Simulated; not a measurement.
# Tl4S4, PBE: a self-consistent calculation at fixed positions

Program: an electronic-structure code (development build), plane waves with its own PAW datasets. The cell is strained, with displaced atoms. It was generated, and needn't be a real material.

## Input

Lengths are in Å, energies in eV and positions fractional. Keys for the starting density, mixing and convergence are left out.

```yaml
crystal:
  lattice:
    - [-3.903236, 3.938017, 3.547446]
    - [3.864062, -3.918577, 3.480335]
    - [4.06319, 4.078532, -3.525188]
  atoms:
    - { symbol: Tl, position: [0.729435, 0.210237, 0.511908] }
    - { symbol: Tl, position: [0.292834, 0.801548, 0.515373] }
    - { symbol: Tl, position: [0.275932, 0.290471, 0.041682] }
    - { symbol: Tl, position: [0.778172, 0.711716, 0.988394] }
    - { symbol: S, position: [0.713311, 0.21834, 0.879362] }
    - { symbol: S, position: [0.165571, 0.28575, 0.491516] }
    - { symbol: S, position: [0.339721, 0.796686, 0.159418] }
    - { symbol: S, position: [0.86931, 0.723868, 0.510601] }
kpoints:
  mp_grid: { grid: [4, 4, 3], shift: [0.0, 0.0, 0.0] }
magnetization:
  spin_polarized: false
scf:
  occupations: { method: fermi_dirac }
  lower_state_search: "off"
hamiltonian:
  pseudopotentials: { kind: paw }
  xc: pbe
basis:
  ecutwfc: 420
```

## Result

- Free energy: -49385.3227 eV per cell, -6173.1653 eV per atom (its zero depends on the PAW datasets)
- Energy extrapolated to zero smearing: -49385.3134 eV per cell
- Valence electrons: 76
- k-points at the start of the run: 26
- Spin: not polarised

Electrons near each atom are the smooth valence density's integral over a sphere (radii in Å: Tl 1.40, S 1.32). The spheres may overlap, only waves up to 11 Å⁻¹ are summed, and the values aren't ionic charges.

| Atom | Electrons |
|---|---|
| Tl 1 | 11.25 |
| Tl 2 | 11.26 |
| Tl 3 | 11.14 |
| Tl 4 | 11.15 |
| S 5 | 5.21 |
| S 6 | 5.06 |
| S 7 | 5.23 |
| S 8 | 5.09 |

Long-wave Fourier components of the smooth valence density, as its integral over the cell times exp(-iG·r), in electrons:

| h k l | d, Å | Re | Im |
|---|---|---|---|
| 0 0 1 | 5.750 | -3.85 | -0.84 |
| 1 -1 0 | 5.523 | -3.64 | -1.98 |
| 1 0 0 | 5.298 | -1.84 | 0.24 |
| 1 0 -1 | 5.287 | 6.53 | 0.16 |
| 0 1 -1 | 5.268 | -10.3 | -0.86 |
| 0 1 0 | 5.228 | 1.22 | -0.24 |
| 1 -1 1 | 4.006 | 25.9 | -5.22 |
| 1 -1 -1 | 3.961 | 22.3 | 0.17 |
| 1 1 -1 | 3.514 | -17.4 | 0.20 |
| 1 0 1 | 3.228 | -8.45 | 2.20 |
| 0 1 -2 | 3.228 | -2.49 | -0.36 |
| 1 0 -2 | 3.220 | 11.1 | -0.01 |
| 0 1 1 | 3.200 | -4.08 | 0.20 |
| 2 -1 0 | 3.159 | 13.6 | -3.29 |

This state isn't known to be the ground state.
